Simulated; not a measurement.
# Si2Zr2Bi2, a composed functional: a self-consistent calculation at fixed positions

Program: an electronic-structure code (development build), plane waves with its own PAW datasets. The cell is a known structure type with other elements put in, at an estimated volume. It was generated, and needn't be a real material.

## Input

Lengths are in Å, energies in eV and positions fractional. Keys for the starting density, mixing and convergence are left out.

```yaml
crystal:
  lattice:
    - [3.650107, 0.0, 0.0]
    - [0.0, 3.650107, 0.0]
    - [0.0, 0.0, 9.391216]
  atoms:
    - { symbol: Si, position: [0.0, 0.0, 0.0] }
    - { symbol: Si, position: [0.5, 0.5, 0.0] }
    - { symbol: Zr, position: [0.0, 0.5, 0.225] }
    - { symbol: Zr, position: [0.5, 0.0, 0.775] }
    - { symbol: Bi, position: [0.0, 0.5, 0.636] }
    - { symbol: Bi, position: [0.5, 0.0, 0.364] }
kpoints:
  mp_grid: { grid: [5, 5, 2], shift: [0.0, 0.0, 0.0] }
magnetization:
  spin_polarized: false
scf:
  occupations: { method: cold, width: 0.1245 }
  lower_state_search: "off"
hamiltonian:
  pseudopotentials: { kind: paw }
  xc: { exchange: r2scan, correlation: pbesol }
basis:
  ecutwfc: 500
```

## Result

- Free energy: -34540.2153 eV per cell, -5756.7025 eV per atom (its zero depends on the PAW datasets)
- Energy extrapolated to zero smearing: -34540.2189 eV per cell
- Valence electrons: 62
- k-points at the start of the run: 12
- Spin: not polarised

Electrons near each atom are the smooth valence density's integral over a sphere (radii in Å: Si 1.40, Zr 1.40, Bi 1.40). The spheres may overlap, only waves up to 11 Å⁻¹ are summed, and the values aren't ionic charges.

| Atom | Electrons |
|---|---|
| Si 1 | 3.54 |
| Si 2 | 3.54 |
| Zr 3 | 10.17 |
| Zr 4 | 10.17 |
| Bi 5 | 13.08 |
| Bi 6 | 13.08 |

Long-wave Fourier components of the smooth valence density, as its integral over the cell times exp(-iG·r), in electrons:

| h k l | d, Å | Re | Im |
|---|---|---|---|
| 0 0 1 | 9.391 | -7.73 | 0.00 |
| 0 0 2 | 4.696 | -14.9 | 0.00 |
| 0 1 1 | 3.402 | 0.00 | -0.20 |
| 0 1 -1 | 3.402 | 0.00 | 0.20 |
| 1 0 1 | 3.402 | 0.00 | 0.20 |
| 1 0 -1 | 3.402 | 0.00 | -0.20 |
| 0 0 3 | 3.130 | 10.4 | 0.00 |
| 0 1 2 | 2.882 | 0.00 | 18.6 |
| 0 1 -2 | 2.882 | 0.00 | -18.6 |
| 1 0 2 | 2.882 | 0.00 | -18.6 |
| 1 0 -2 | 2.882 | 0.00 | 18.6 |
| 1 1 0 | 2.581 | -21.4 | 0.00 |
| 1 -1 0 | 2.581 | -21.4 | 0.00 |
| 1 1 1 | 2.489 | 7.79 | 0.00 |

This state isn't known to be the ground state.
